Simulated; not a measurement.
# Sn4Al4Sr6, a composed functional: a self-consistent calculation at fixed positions

Program: an electronic-structure code (development build), plane waves with its own PAW datasets. The cell is strained, with displaced atoms. It was generated, and needn't be a real material.

## Input

Lengths are in Å, energies in eV and positions fractional. Keys for the starting density, mixing and convergence are left out.

```yaml
crystal:
  lattice:
    - [0.19139, -0.198922, 5.032399]
    - [8.696209, 0.352587, 0.345694]
    - [2.469145, 9.65518, -2.828003]
  atoms:
    - { symbol: Sn, position: [0.370416, 0.322825, 0.710483] }
    - { symbol: Sn, position: [0.367893, 0.825067, 0.718436] }
    - { symbol: Sn, position: [0.626799, 0.182994, 0.28071] }
    - { symbol: Sn, position: [0.647919, 0.689517, 0.281524] }
    - { symbol: Al, position: [0.415582, 0.032721, 0.864813] }
    - { symbol: Al, position: [0.434829, 0.535745, 0.870542] }
    - { symbol: Al, position: [0.577976, 0.45801, 0.122532] }
    - { symbol: Al, position: [0.567926, 0.969315, 0.127473] }
    - { symbol: Sr, position: [0.00741, 0.256841, 0.009648] }
    - { symbol: Sr, position: [0.99171, 0.752753, 0.001724] }
    - { symbol: Sr, position: [0.177152, 0.400913, 0.371089] }
    - { symbol: Sr, position: [0.176382, 0.909316, 0.362096] }
    - { symbol: Sr, position: [0.822176, 0.094056, 0.640296] }
    - { symbol: Sr, position: [0.811751, 0.599789, 0.631908] }
kpoints:
  mp_grid: { grid: [4, 2, 2], shift: [0.5, 0.0, 0.0] }
magnetization:
  spin_polarized: false
scf:
  occupations: { method: fermi_dirac }
  lower_state_search: "off"
hamiltonian:
  pseudopotentials: { kind: paw }
  xc: { exchange: { pbe: 0.8, rpw86: 0.2 }, correlation: lda }
basis:
  ecutwfc: 420
```

## Result

- Free energy: -48148.5352 eV per cell, -3439.1811 eV per atom (its zero depends on the PAW datasets)
- Energy extrapolated to zero smearing: -48148.4645 eV per cell
- Valence electrons: 128
- k-points at the start of the run: 8
- Spin: not polarised

Electrons near each atom are the smooth valence density's integral over a sphere (radii in Å: Sn 1.40, Al 1.40, Sr 1.40). The spheres may overlap, only waves up to 11 Å⁻¹ are summed, and the values aren't ionic charges.

| Atom | Electrons |
|---|---|
| Sn 1 | 12.51 |
| Sn 2 | 12.55 |
| Sn 3 | 12.55 |
| Sn 4 | 12.52 |
| Al 5 | 2.26 |
| Al 6 | 2.26 |
| Al 7 | 2.28 |
| Al 8 | 2.28 |
| Sr 9 | 8.06 |
| Sr 10 | 8.04 |
| Sr 11 | 8.08 |
| Sr 12 | 8.08 |
| Sr 13 | 8.09 |
| Sr 14 | 8.07 |

Long-wave Fourier components of the smooth valence density, as its integral over the cell times exp(-iG·r), in electrons:

| h k l | d, Å | Re | Im |
|---|---|---|---|
| 0 0 1 | 9.418 | -9.58 | -0.44 |
| 0 1 0 | 8.278 | 0.91 | -0.12 |
| 0 1 1 | 7.431 | -0.34 | 0.17 |
| 0 1 -1 | 5.454 | 0.57 | 0.76 |
| 1 0 -1 | 4.946 | -7.83 | 1.93 |
| 0 1 2 | 4.758 | -3.78 | 0.13 |
| 1 0 0 | 4.738 | -9.68 | 0.82 |
| 0 0 2 | 4.709 | -30.3 | -2.06 |
| 1 1 0 | 4.449 | -2.49 | 0.23 |
| 0 2 1 | 4.298 | -21.3 | 2.49 |
| 1 1 -1 | 4.279 | -0.13 | -2.33 |
| 1 -1 -1 | 4.213 | 0.07 | 0.28 |
| 0 2 0 | 4.139 | -25.4 | 2.44 |
| 1 0 -2 | 4.090 | 24.2 | -1.66 |

This state isn't known to be the ground state.
